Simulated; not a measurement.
# F6TiAg, revPBE: a self-consistent calculation at fixed positions

Program: an electronic-structure code (development build), plane waves with its own PAW datasets. The cell matches entry 1509334 of the Crystallography Open Database, at 1.012 times its volume per atom. It carries a charge of +1 e.

## Input

Lengths are in Å, energies in eV and positions fractional. Keys for the starting density, mixing and convergence are left out.

```yaml
crystal:
  lattice:
    - [5.180712, 0.0, 0.0]
    - [-2.470115, 4.555071, 0.0]
    - [-0.126285, -3.00906, 4.836767]
  atoms:
    - { symbol: F, position: [0.5802, 0.4397, 0.7236] }
    - { symbol: F, position: [0.4198, 0.5603, 0.2764] }
    - { symbol: Ti, position: [0.5, 0.0, 0.5] }
    - { symbol: F, position: [0.2685, 0.8775, 0.7277] }
    - { symbol: F, position: [0.7315, 0.1225, 0.2723] }
    - { symbol: F, position: [0.8632, 0.1258, 0.7329] }
    - { symbol: F, position: [0.1368, 0.8742, 0.2671] }
    - { symbol: Ag, position: [0.0, 0.0, 0.0] }
kpoints:
  mp_grid: { grid: [4, 5, 4], shift: [0.5, 0.0, 0.5] }
magnetization:
  spin_polarized: false
scf:
  occupations: { method: fermi_dirac, width: 0.0453 }
  lower_state_search: "off"
hamiltonian:
  pseudopotentials: { kind: paw }
  xc: revpbe
total_charge: 1
basis:
  ecutwfc: 420
```

## Result

- Free energy: -14964.0228 eV per cell, -1870.5028 eV per atom (its zero depends on the PAW datasets)
- Energy extrapolated to zero smearing: -14963.9951 eV per cell
- Valence electrons: 72
- k-points at the start of the run: 40
- Spin: not polarised

Electrons near each atom are the smooth valence density's integral over a sphere (radii in Å: F 0.96, Ti 1.40, Ag 1.40). The spheres may overlap, only waves up to 11 Å⁻¹ are summed, and the values aren't ionic charges.

| Atom | Electrons |
|---|---|
| F 1 | 6.65 |
| F 2 | 6.65 |
| Ti 3 | 12.08 |
| F 4 | 6.64 |
| F 5 | 6.64 |
| F 6 | 6.64 |
| F 7 | 6.64 |
| Ag 8 | 17.58 |

Long-wave Fourier components of the smooth valence density, as the integral over the cell of the density times exp(-iG·r), in electrons:

| h k l | d, Å | Re | Im |
|---|---|---|---|
| 0 0 1 | 4.837 | 1.14 | 0.00 |
| 0 1 -1 | 4.339 | 1.19 | 0.00 |
| 1 0 0 | 4.338 | 1.97 | 0.00 |
| 1 -1 0 | 4.269 | 3.52 | 0.00 |
| 0 1 0 | 3.868 | 28.4 | 0.00 |
| 1 0 -1 | 3.867 | 26.5 | 0.00 |
| 1 -1 1 | 3.776 | 27.1 | 0.00 |
| 0 1 -2 | 2.830 | 14.2 | 0.00 |
| 1 0 1 | 2.830 | 17.0 | 0.00 |
| 1 -1 -1 | 2.828 | 14.5 | 0.00 |
| 1 1 -1 | 2.650 | 5.71 | 0.00 |
| 1 -2 1 | 2.590 | 3.56 | 0.00 |
| 2 -1 0 | 2.589 | 2.28 | 0.00 |
| 0 1 1 | 2.454 | 8.06 | 0.00 |

This state isn't known to be the ground state.
